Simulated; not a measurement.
# Cr4Te8Cd2, PBEsol: a self-consistent calculation at fixed positions

Program: an electronic-structure code (development build), plane waves with its own PAW datasets. The cell is a known structure type with other elements put in, at an estimated volume. It was generated, and needn't be a real material.

## Input

Lengths are in Å, energies in eV and positions fractional. Keys for the starting density, mixing and convergence are left out.

```yaml
crystal:
  lattice:
    - [0.0, 5.759383, 5.759383]
    - [5.759383, 0.0, 5.759383]
    - [5.759383, 5.759383, 0.0]
  atoms:
    - { symbol: Cr, position: [0.625, 0.625, 0.625] }
    - { symbol: Cr, position: [0.125, 0.625, 0.625] }
    - { symbol: Cr, position: [0.625, 0.625, 0.125] }
    - { symbol: Cr, position: [0.625, 0.125, 0.625] }
    - { symbol: Te, position: [0.3893, 0.3893, 0.3893] }
    - { symbol: Te, position: [0.4179, 0.8607, 0.8607] }
    - { symbol: Te, position: [0.3893, 0.3893, 0.8321] }
    - { symbol: Te, position: [0.8607, 0.4179, 0.8607] }
    - { symbol: Te, position: [0.8321, 0.3893, 0.3893] }
    - { symbol: Te, position: [0.8607, 0.8607, 0.8607] }
    - { symbol: Te, position: [0.3893, 0.8321, 0.3893] }
    - { symbol: Te, position: [0.8607, 0.8607, 0.4179] }
    - { symbol: Cd, position: [0.0, 0.0, 0.0] }
    - { symbol: Cd, position: [0.25, 0.25, 0.25] }
kpoints:
  mp_grid: { grid: [3, 3, 3], shift: [0.0, 0.0, 0.0] }
magnetization:
  spin_polarized: false
scf:
  occupations: { method: fermi_dirac, width: 0.0176 }
  lower_state_search: "off"
hamiltonian:
  pseudopotentials: { kind: paw }
  xc: pbesol
basis:
  ecutwfc: 420
```

## Result

- Free energy: -84974.0948 eV per cell, -6069.5782 eV per atom (its zero depends on the PAW datasets)
- Energy extrapolated to zero smearing: -84974.0693 eV per cell
- Valence electrons: 224
- k-points at the start of the run: 4
- Spin: not polarised

Electrons near each atom are the smooth valence density's integral over a sphere (radii in Å: Cr 1.40, Te 1.40, Cd 1.40). The spheres may overlap, only waves up to 11 Å⁻¹ are summed, and the values aren't ionic charges.

| Atom | Electrons |
|---|---|
| Cr 1 | 13.23 |
| Cr 2 | 13.23 |
| Cr 3 | 13.23 |
| Cr 4 | 13.23 |
| Te 5 | 14.15 |
| Te 6 | 14.15 |
| Te 7 | 14.15 |
| Te 8 | 14.15 |
| Te 9 | 14.15 |
| Te 10 | 14.15 |
| Te 11 | 14.15 |
| Te 12 | 14.15 |
| Cd 13 | 18.79 |
| Cd 14 | 18.79 |

Long-wave Fourier components of the smooth valence density, as its integral over the cell times exp(-iG·r), in electrons:

| h k l | d, Å | Re | Im |
|---|---|---|---|
| 0 0 1 | 6.650 | -10.5 | 10.5 |
| 0 1 0 | 6.650 | -10.5 | 10.5 |
| 1 0 0 | 6.650 | -10.5 | 10.5 |
| 1 1 1 | 6.650 | -10.5 | -10.5 |
| 0 1 -1 | 4.072 | 34.5 | 0.00 |
| 1 0 -1 | 4.072 | 34.5 | 0.00 |
| 1 1 2 | 4.072 | 34.5 | 0.00 |
| 1 2 1 | 4.072 | 34.5 | 0.00 |
| 1 -1 0 | 4.072 | 34.5 | 0.00 |
| 2 1 1 | 4.072 | 34.5 | 0.00 |
| 0 1 2 | 3.473 | 26.3 | 26.3 |
| 0 2 1 | 3.473 | 26.3 | 26.3 |
| 1 0 2 | 3.473 | 26.3 | 26.3 |
| 1 1 -1 | 3.473 | 26.3 | -26.3 |

This state isn't known to be the ground state.
